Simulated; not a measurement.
# HgI2, HSE06: a self-consistent calculation at fixed positions

Program: an electronic-structure code (development build), plane waves with its own PAW datasets. The cell is a known structure type with other elements put in, at an estimated volume. It was generated, and needn't be a real material.

## Input

Lengths are in Å, energies in eV and positions fractional. Keys for the starting density, mixing and convergence are left out.

```yaml
crystal:
  lattice:
    - [4.353511, 0.0, 0.0]
    - [-2.176755, 3.770251, 0.0]
    - [0.0, -2.513497, 6.877898]
  atoms:
    - { symbol: Hg, position: [0.0, 0.0, 0.0] }
    - { symbol: I, position: [0.25, 0.5, 0.75] }
    - { symbol: I, position: [0.75, 0.5, 0.25] }
kpoints:
  mp_grid: { grid: [3, 3, 2], shift: [0, 0, 0] }
magnetization:
  spin_polarized: false
scf:
  occupations: { method: fermi_dirac, width: 0.0803 }
hamiltonian:
  pseudopotentials: { kind: paw }
  xc: hse06
basis:
  ecutwfc: 420
```

## Result

The hybrid ran on the mesh above. Its free energy and density were then corrected to a 5×5×3 mesh, by adding the change that a PBE run showed between the two meshes.

- Free energy: -28852.6795 eV per cell, -9617.5598 eV per atom (its zero depends on the PAW datasets)
- Valence electrons: 54
- k-points at the start of the run: 8
- Spin: not polarised

Electrons near each atom are the smooth valence density's integral over a sphere (radii in Å: Hg 1.40, I 1.40). The spheres may overlap, only waves up to 11 Å⁻¹ are summed, and the values aren't ionic charges.

| Atom | Electrons |
|---|---|
| Hg 1 | 18.38 |
| I 2 | 15.06 |
| I 3 | 15.06 |

Long-wave Fourier components of the smooth valence density, as the integral over the cell of the density times exp(-iG·r), in electrons:

| h k l | d, Å | Re | Im |
|---|---|---|---|
| 0 0 1 | 6.878 | 18.0 | 0.00 |
| 0 1 -1 | 3.709 | 14.4 | 0.00 |
| 1 0 0 | 3.709 | 14.4 | 0.00 |
| 1 -1 0 | 3.709 | 14.4 | 0.00 |
| 0 1 0 | 3.541 | -8.95 | 0.00 |
| 1 0 -1 | 3.541 | -8.95 | 0.00 |
| 1 -1 1 | 3.541 | -8.95 | 0.00 |
| 0 0 2 | 3.439 | -8.69 | 0.00 |
| 0 1 -2 | 3.044 | 33.1 | 0.00 |
| 1 -1 -1 | 3.044 | 33.1 | 0.00 |
| 1 0 1 | 3.044 | 33.1 | 0.00 |
| 0 1 1 | 2.784 | 11.6 | 0.00 |
| 1 0 -2 | 2.784 | 11.6 | 0.00 |
| 1 -1 2 | 2.784 | 11.6 | 0.00 |

This state isn't known to be the ground state.
